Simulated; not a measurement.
# Ge4Sr4O2, PBE: a self-consistent calculation at fixed positions

Program: an electronic-structure code (development build), plane waves with its own PAW datasets. The cell is a known structure type with other elements put in, at an estimated volume. It was generated, and needn't be a real material.

## Input

Lengths are in Å, energies in eV and positions fractional. Keys for the starting density, mixing and convergence are left out.

```yaml
crystal:
  lattice:
    - [0.0, 0.0, 5.706333]
    - [6.532565, 0.0, 0.0]
    - [3.266282, 5.708712, -2.853166]
  atoms:
    - { symbol: Ge, position: [0.84922, 0.29914, 0.69844] }
    - { symbol: Ge, position: [0.15078, 0.70086, 0.30156] }
    - { symbol: Ge, position: [0.65078, 0.99758, 0.30156] }
    - { symbol: Ge, position: [0.34922, 0.00242, 0.69844] }
    - { symbol: Sr, position: [0.59013, 0.58214, 0.18026] }
    - { symbol: Sr, position: [0.40987, 0.41786, 0.81974] }
    - { symbol: Sr, position: [0.90987, 0.7624, 0.81974] }
    - { symbol: Sr, position: [0.09013, 0.2376, 0.18026] }
    - { symbol: O, position: [0.25, 0.5, 0.0] }
    - { symbol: O, position: [0.75, 0.5, 0.0] }
kpoints:
  mp_grid: { grid: [4, 3, 3], shift: [0.5, 0.0, 0.0] }
magnetization:
  spin_polarized: false
scf:
  occupations: { method: fermi_dirac }
  lower_state_search: "off"
hamiltonian:
  pseudopotentials: { kind: paw }
  xc: pbe
basis:
  ecutwfc: 420
```

## Result

- Free energy: -32490.2434 eV per cell, -3249.0243 eV per atom (its zero depends on the PAW datasets)
- Energy extrapolated to zero smearing: -32490.1438 eV per cell
- Valence electrons: 108
- k-points at the start of the run: 12
- Spin: not polarised

Electrons near each atom are the smooth valence density's integral over a sphere (radii in Å: Ge 1.40, Sr 1.40, O 0.95). The spheres may overlap, only waves up to 11 Å⁻¹ are summed, and the values aren't ionic charges.

| Atom | Electrons |
|---|---|
| Ge 1 | 12.61 |
| Ge 2 | 12.61 |
| Ge 3 | 12.61 |
| Ge 4 | 12.61 |
| Sr 5 | 8.57 |
| Sr 6 | 8.57 |
| Sr 7 | 8.57 |
| Sr 8 | 8.57 |
| O 9 | 5.90 |
| O 10 | 5.90 |

Long-wave Fourier components of the smooth valence density, as its integral over the cell times exp(-iG·r), in electrons:

| h k l | d, Å | Re | Im |
|---|---|---|---|
| 0 0 1 | 5.709 | 8.66 | 0.00 |
| 0 1 0 | 5.670 | -6.28 | 0.00 |
| 0 1 1 | 5.670 | -6.28 | 0.00 |
| 1 1 1 | 3.433 | 14.1 | 0.00 |
| 1 1 -1 | 3.433 | -14.1 | 0.00 |
| 1 -1 0 | 3.433 | -14.1 | 0.00 |
| 1 -1 -2 | 3.433 | 14.1 | 0.00 |
| 0 1 2 | 3.288 | -31.5 | 0.00 |
| 0 1 -1 | 3.288 | -31.5 | 0.00 |
| 0 2 1 | 3.266 | -13.5 | 0.00 |
| 0 0 2 | 2.854 | -31.9 | 0.00 |
| 2 0 -1 | 2.853 | 46.1 | 0.00 |
| 0 2 0 | 2.835 | 8.21 | 0.00 |
| 0 2 2 | 2.835 | 8.21 | 0.00 |

This state isn't known to be the ground state.
